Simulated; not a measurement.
# Tl4Sb4S8, a composed functional: a self-consistent calculation at fixed positions

Program: an electronic-structure code (development build), plane waves with its own PAW datasets. The cell is a slab in vacuum. It was generated, and needn't be a real material.

## Input

Lengths are in Å, energies in eV and positions fractional. Keys for the starting density, mixing and convergence are left out.

```yaml
crystal:
  lattice:
    - [7.876504, 0.0, 0.0]
    - [-3.295387, -11.567542, 0.0]
    - [0.0, 0.0, 17.419415]
  atoms:
    - { symbol: Tl, position: [0.085712, 0.653013, 0.12663] }
    - { symbol: Tl, position: [0.230795, 0.319481, 0.264203] }
    - { symbol: Tl, position: [0.856326, 0.907902, 0.237807] }
    - { symbol: Tl, position: [0.469655, 0.055506, 0.144011] }
    - { symbol: Sb, position: [0.063442, 0.157172, 0.089659] }
    - { symbol: Sb, position: [0.768719, 0.844437, 0.016799] }
    - { symbol: Sb, position: [0.813455, 0.401471, 0.247292] }
    - { symbol: Sb, position: [0.541088, 0.585945, 0.147618] }
    - { symbol: S, position: [0.769167, 0.08822, 0.030492] }
    - { symbol: S, position: [0.057321, 0.900861, 0.074435] }
    - { symbol: S, position: [0.791793, 0.165898, 0.260521] }
    - { symbol: S, position: [0.557671, 0.811115, 0.125074] }
    - { symbol: S, position: [0.091712, 0.376656, 0.077407] }
    - { symbol: S, position: [0.726215, 0.626396, 0.033049] }
    - { symbol: S, position: [0.548836, 0.350068, 0.141193] }
    - { symbol: S, position: [0.774604, 0.62321, 0.240979] }
kpoints:
  mp_grid: { grid: [3, 2, 1], shift: [0.0, 0.0, 0.0] }
magnetization:
  spin_polarized: false
scf:
  occupations: { method: fermi_dirac, width: 0.1264 }
  lower_state_search: "off"
hamiltonian:
  pseudopotentials: { kind: paw }
  xc:
    exchange: { pbe: { weight: 1.0, kappa: 1.229, mu: 0.1617 } }
    correlation: pbe
basis:
  ecutwfc: 420
```

## Result

- Free energy: -78291.1388 eV per cell, -4893.1962 eV per atom (its zero depends on the PAW datasets)
- Energy extrapolated to zero smearing: -78290.9805 eV per cell
- Valence electrons: 160
- k-points at the start of the run: 4
- Spin: not polarised

Electrons near each atom are the smooth valence density's integral over a sphere (radii in Å: Tl 1.40, Sb 1.40, S 1.32). The spheres may overlap, only waves up to 11 Å⁻¹ are summed, and the values aren't ionic charges.

| Atom | Electrons |
|---|---|
| Tl 1 | 11.12 |
| Tl 2 | 11.10 |
| Tl 3 | 11.12 |
| Tl 4 | 11.12 |
| Sb 5 | 12.86 |
| Sb 6 | 13.04 |
| Sb 7 | 12.77 |
| Sb 8 | 13.03 |
| S 9 | 5.16 |
| S 10 | 5.24 |
| S 11 | 5.04 |
| S 12 | 5.27 |
| S 13 | 5.03 |
| S 14 | 5.28 |
| S 15 | 5.05 |
| S 16 | 5.28 |

Long-wave Fourier components of the smooth valence density, as its integral over the cell times exp(-iG·r), in electrons:

| h k l | d, Å | Re | Im |
|---|---|---|---|
| 0 0 1 | 17.419 | 82.5 | -108 |
| 0 1 0 | 11.568 | 0.55 | 0.43 |
| 0 1 1 | 9.636 | 1.75 | 22.4 |
| 0 1 -1 | 9.636 | 19.2 | 4.40 |
| 0 0 2 | 8.710 | -20.1 | -76.1 |
| 1 0 0 | 7.575 | 14.8 | 33.6 |
| 1 -1 0 | 7.323 | 29.3 | 11.6 |
| 0 1 2 | 6.958 | 28.6 | 17.1 |
| 0 1 -2 | 6.958 | 11.6 | 20.4 |
| 1 0 1 | 6.947 | 24.3 | 8.24 |
| 1 0 -1 | 6.947 | -12.1 | 22.6 |
| 1 -1 1 | 6.751 | 22.2 | -3.34 |
| 1 -1 -1 | 6.751 | 17.7 | 22.4 |
| 0 0 3 | 5.806 | -17.4 | -10.6 |

This state isn't known to be the ground state.
